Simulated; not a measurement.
# PdI2, a composed functional: a self-consistent calculation at fixed positions

Program: an electronic-structure code (development build), plane waves with its own PAW datasets. The cell is a known structure type with other elements put in, at an estimated volume. It was generated, and needn't be a real material.

## Input

Lengths are in Å, energies in eV and positions fractional. Keys for the starting density, mixing and convergence are left out.

```yaml
crystal:
  lattice:
    - [4.31442741, 0.0, 0.0]
    - [-2.15721321, 3.73640545, 0.0]
    - [-2.15721321, 1.24546582, 6.60750236]
  atoms:
    - { symbol: Pd, position: [0.0, 0.0, 0.0] }
    - { symbol: I, position: [0.245, 0.755, 0.735] }
    - { symbol: I, position: [0.755, 0.245, 0.265] }
kpoints:
  mp_grid: { grid: [5, 5, 3], shift: [0.0, 0.0, 0.5] }
magnetization:
  spin_polarized: false
scf:
  occupations: { method: cold, width: 0.0298 }
  lower_state_search: "off"
hamiltonian:
  pseudopotentials: { kind: paw }
  xc: { exchange: b88, correlation: pbe }
basis:
  ecutwfc: 420
```

## Result

- Free energy: -22059.9915 eV per cell, -7353.3305 eV per atom (its zero depends on the PAW datasets)
- Energy extrapolated to zero smearing: -22059.9908 eV per cell
- Valence electrons: 52
- k-points at the start of the run: 24
- Spin: not polarised

Electrons near each atom are the smooth valence density's integral over a sphere (radii in Å: Pd 1.40, I 1.40). The spheres may overlap, only waves up to 11 Å⁻¹ are summed, and the values aren't ionic charges.

| Atom | Electrons |
|---|---|
| Pd 1 | 16.87 |
| I 2 | 14.94 |
| I 3 | 14.94 |

Long-wave Fourier components of the smooth valence density, as the integral over the cell of the density times exp(-iG·r), in electrons:

| h k l | d, Å | Re | Im |
|---|---|---|---|
| 0 0 1 | 6.607 | 13.5 | 0.00 |
| 0 1 0 | 3.672 | 14.0 | 0.00 |
| 1 0 0 | 3.672 | 14.0 | 0.00 |
| 1 -1 -1 | 3.672 | 14.0 | 0.00 |
| 1 0 -1 | 3.496 | -9.72 | 0.00 |
| 1 -1 0 | 3.496 | -9.73 | 0.00 |
| 0 1 1 | 3.496 | -9.72 | 0.00 |
| 0 0 2 | 3.304 | -8.95 | 0.00 |
| 0 1 -1 | 2.983 | 31.4 | 0.00 |
| 1 0 1 | 2.983 | 31.4 | 0.00 |
| 1 -1 -2 | 2.983 | 31.4 | 0.00 |
| 0 1 2 | 2.719 | 13.5 | 0.00 |
| 1 0 -2 | 2.719 | 13.5 | 0.00 |
| 1 -1 1 | 2.719 | 13.5 | 0.00 |

This state isn't known to be the ground state.
